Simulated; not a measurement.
# Mn4Ge4Y4, r2SCAN: a self-consistent calculation at fixed positions

Program: an electronic-structure code (development build), plane waves with its own PAW datasets. The cell matches entry 1533963 of the Crystallography Open Database, at 1.004 times its volume per atom.

## Input

Lengths are in Å, energies in eV and positions fractional. Keys for the starting density, mixing and convergence are left out.

```yaml
crystal:
  lattice:
    - [7.052904, 0.0, 0.0]
    - [0.0, 4.112775, 0.0]
    - [0.0, 0.0, 8.181488]
  atoms:
    - { symbol: Mn, position: [0.151, 0.25, 0.053] }
    - { symbol: Mn, position: [0.349, 0.75, 0.553] }
    - { symbol: Mn, position: [0.651, 0.25, 0.447] }
    - { symbol: Mn, position: [0.849, 0.75, 0.947] }
    - { symbol: Ge, position: [0.271, 0.25, 0.369] }
    - { symbol: Ge, position: [0.229, 0.75, 0.869] }
    - { symbol: Ge, position: [0.771, 0.25, 0.131] }
    - { symbol: Ge, position: [0.729, 0.75, 0.631] }
    - { symbol: "Y", position: [0.024, 0.25, 0.683] }
    - { symbol: "Y", position: [0.476, 0.75, 0.183] }
    - { symbol: "Y", position: [0.524, 0.25, 0.817] }
    - { symbol: "Y", position: [0.976, 0.75, 0.317] }
kpoints:
  mp_grid: { grid: [3, 5, 3], shift: [0.5, 0.0, 0.0] }
magnetization:
  spin_polarized: false
scf:
  occupations: { method: fermi_dirac }
  lower_state_search: "off"
hamiltonian:
  pseudopotentials: { kind: paw }
  xc: r2scan
basis:
  ecutwfc: 500
```

## Result

- Free energy: -48267.5910 eV per cell, -4022.2993 eV per atom (its zero depends on the PAW datasets)
- Energy extrapolated to zero smearing: -48267.3014 eV per cell
- Valence electrons: 160
- k-points at the start of the run: 12
- Spin: not polarised

Electrons near each atom are the smooth valence density's integral over a sphere (radii in Å: Mn 1.40, Ge 1.40, Y 1.40). The spheres may overlap, only waves up to 11 Å⁻¹ are summed, and the values aren't ionic charges.

| Atom | Electrons |
|---|---|
| Mn 1 | 14.31 |
| Mn 2 | 14.31 |
| Mn 3 | 14.31 |
| Mn 4 | 14.31 |
| Ge 5 | 13.13 |
| Ge 6 | 13.13 |
| Ge 7 | 13.13 |
| Ge 8 | 13.13 |
| Y 9 | 8.88 |
| Y 10 | 8.88 |
| Y 11 | 8.88 |
| Y 12 | 8.88 |

Long-wave Fourier components of the smooth valence density, as the integral over the cell of the density times exp(-iG·r), in electrons:

| h k l | d, Å | Re | Im |
|---|---|---|---|
| 1 0 1 | 5.342 | 20.0 | 0.00 |
| 1 0 -1 | 5.342 | 20.0 | 0.00 |
| 0 0 2 | 4.091 | 16.2 | 0.00 |
| 0 1 1 | 3.675 | -23.4 | 0.00 |
| 0 1 -1 | 3.675 | 23.4 | 0.00 |
| 1 0 2 | 3.539 | 16.2 | 0.00 |
| 1 0 -2 | 3.539 | -16.2 | 0.00 |
| 2 0 0 | 3.526 | -31.9 | 0.00 |
| 1 1 1 | 3.259 | -4.90 | 0.00 |
| 1 1 -1 | 3.259 | -4.90 | 0.00 |
| 1 -1 1 | 3.259 | 4.90 | 0.00 |
| 1 -1 -1 | 3.259 | 4.90 | 0.00 |
| 2 0 1 | 3.238 | 0.54 | 0.00 |
| 2 0 -1 | 3.238 | -0.54 | 0.00 |

This state isn't known to be the ground state. Spin polarisation was switched off, and a magnetic state may lie much lower.
